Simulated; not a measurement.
# Li2Nd2O6, PBE: a self-consistent calculation at fixed positions

Program: an electronic-structure code (development build), plane waves with its own PAW datasets. The cell is a known structure type with other elements put in, at an estimated volume. It was generated, and needn't be a real material.

## Input

Lengths are in Å, energies in eV and positions fractional. Keys for the starting density, mixing and convergence are left out.

```yaml
crystal:
  lattice:
    - [5.71381957, 0.0, 0.0]
    - [-2.85690929, 4.94831371, 0.0]
    - [0.0, -3.29887247, 5.00730673]
  atoms:
    - { symbol: Li, position: [0.2762, 0.5524, 0.8286] }
    - { symbol: Li, position: [0.7762, 0.5524, 0.3286] }
    - { symbol: Nd, position: [0.0093, 0.0186, 0.0279] }
    - { symbol: Nd, position: [0.5093, 0.0186, 0.5279] }
    - { symbol: O, position: [0.1402, 0.4963, 0.2499] }
    - { symbol: O, position: [0.7536, 0.8938, 0.2499] }
    - { symbol: O, position: [0.3561, 0.1097, 0.2499] }
    - { symbol: O, position: [0.2536, 0.1097, 0.7499] }
    - { symbol: O, position: [0.8561, 0.4963, 0.7499] }
    - { symbol: O, position: [0.6402, 0.8938, 0.7499] }
kpoints:
  mp_grid: { grid: [4, 4, 4], shift: [0.0, 0.0, 0.0] }
magnetization:
  spin_polarized: true
scf:
  occupations: { method: tetrahedron }
hamiltonian:
  pseudopotentials: { kind: paw }
  xc: pbe
basis:
  ecutwfc: 420
```

## Result

- Free energy: -18483.0019 eV per cell, -1848.3002 eV per atom (its zero depends on the PAW datasets)
- Valence electrons: 70
- k-points at the start of the run: 36 (the crystal's symmetry wasn't imposed)
- Spin: collinear
- Total spin moment of the cell: about 0.0 μB

Electrons near each atom are the smooth valence density's integral over a sphere (radii in Å: Li 1.40, Nd 1.40, O 0.95). The spheres may overlap, only waves up to 11 Å⁻¹ are summed, and the values aren't ionic charges. The spin moments are the program's own, from other spheres that don't overlap.

| Atom | Electrons | Spin moment, μB |
|---|---|---|
| Li 1 | 2.49 | 0.00 |
| Li 2 | 2.49 | 0.00 |
| Nd 3 | 12.03 | -1.57 |
| Nd 4 | 12.03 | 1.57 |
| O 5 | 5.61 | 0.03 |
| O 6 | 5.61 | 0.03 |
| O 7 | 5.61 | 0.03 |
| O 8 | 5.61 | -0.03 |
| O 9 | 5.61 | -0.03 |
| O 10 | 5.61 | -0.03 |

Long-wave Fourier components of the smooth valence density, as its integral over the cell times exp(-iG·r), in electrons:

| h k l | d, Å | Re | Im |
|---|---|---|---|
| 0 1 0 | 4.132 | 19.6 | -1.17 |
| 1 0 -1 | 4.132 | 19.6 | 1.17 |
| 1 -1 1 | 4.132 | 19.6 | -1.17 |
| 1 0 1 | 2.991 | 10.4 | -5.62 |
| 1 -1 -1 | 2.991 | 10.4 | 5.62 |
| 0 1 -2 | 2.991 | 10.4 | 5.62 |
| 1 1 -1 | 2.857 | 3.97 | 0.00 |
| 1 -2 1 | 2.857 | 3.97 | 0.00 |
| 2 -1 0 | 2.857 | 3.97 | 0.00 |
| 0 0 2 | 2.504 | -15.9 | -0.68 |
| 1 1 0 | 2.481 | -17.2 | -0.03 |
| 1 -2 0 | 2.481 | 17.2 | -0.03 |
| 2 -1 1 | 2.481 | 17.2 | 0.03 |
| 2 -1 -1 | 2.481 | -17.2 | 0.03 |

This state isn't known to be the ground state. An open f shell has many self-consistent states, and a run often ends in a higher one.
